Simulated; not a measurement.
# F6K2S2, PBE: a self-consistent calculation at fixed positions

Program: an electronic-structure code (development build), plane waves with its own PAW datasets. The cell is a known structure type with other elements put in, then strained and with its atoms displaced. It was generated, and needn't be a real material.

## Input

Lengths are in Å, energies in eV and positions fractional. Keys for the starting density, mixing and convergence are left out.

```yaml
crystal:
  lattice:
    - [7.227761, 0.028943, -0.011656]
    - [0.023542, 5.869844, 0.002621]
    - [-1.480087, -0.003844, 4.630237]
  atoms:
    - { symbol: F, position: [0.689489, 0.029423, 0.339182] }
    - { symbol: F, position: [0.316324, 0.536314, 0.669316] }
    - { symbol: F, position: [0.318686, 0.949764, 0.66444] }
    - { symbol: F, position: [0.691446, 0.451946, 0.340261] }
    - { symbol: K, position: [0.286263, 0.257455, 0.160804] }
    - { symbol: K, position: [0.706535, 0.752404, 0.833786] }
    - { symbol: F, position: [0.884814, 0.246484, 0.790992] }
    - { symbol: F, position: [0.123589, 0.749765, 0.227847] }
    - { symbol: S, position: [0.824084, 0.247358, 0.421626] }
    - { symbol: S, position: [0.171939, 0.765142, 0.572212] }
kpoints:
  mp_grid: { grid: [3, 3, 4], shift: [0.5, 0.5, 0.5] }
magnetization:
  spin_polarized: false
scf:
  occupations: { method: cold, width: 0.0121 }
  lower_state_search: "off"
hamiltonian:
  pseudopotentials: { kind: paw }
  xc: pbe
basis:
  ecutwfc: 420
```

## Result

- Free energy: -9720.2601 eV per cell, -972.0260 eV per atom (its zero depends on the PAW datasets)
- Energy extrapolated to zero smearing: -9720.2598 eV per cell
- Valence electrons: 72
- k-points at the start of the run: 18
- Spin: not polarised

Electrons near each atom are the smooth valence density's integral over a sphere (radii in Å: F 0.96, K 1.40, S 1.32). The spheres may overlap, only waves up to 11 Å⁻¹ are summed, and the values aren't ionic charges.

| Atom | Electrons |
|---|---|
| F 1 | 6.82 |
| F 2 | 6.77 |
| F 3 | 6.90 |
| F 4 | 6.89 |
| K 5 | 7.80 |
| K 6 | 7.80 |
| F 7 | 6.73 |
| F 8 | 6.79 |
| S 9 | 7.56 |
| S 10 | 7.71 |

Long-wave Fourier components of the smooth valence density, as its integral over the cell times exp(-iG·r), in electrons:

| h k l | d, Å | Re | Im |
|---|---|---|---|
| 1 0 0 | 6.881 | 0.46 | -0.02 |
| 0 1 0 | 5.870 | 0.44 | 0.27 |
| 0 0 1 | 4.628 | -10.6 | 0.20 |
| 1 0 -1 | 4.536 | -1.86 | 0.52 |
| 1 1 0 | 4.483 | 8.80 | -0.10 |
| 1 -1 0 | 4.448 | -8.19 | 1.45 |
| 0 1 1 | 3.636 | -7.13 | -0.94 |
| 0 1 -1 | 3.633 | 6.01 | -1.05 |
| 1 1 -1 | 3.597 | -23.2 | -0.34 |
| 1 -1 -1 | 3.582 | 22.9 | 0.60 |
| 2 0 0 | 3.440 | -27.9 | 0.24 |
| 1 0 1 | 3.390 | 5.81 | -0.88 |
| 2 0 -1 | 3.284 | 23.8 | -0.76 |
| 2 1 0 | 2.978 | 16.1 | -0.69 |

This state isn't known to be the ground state.
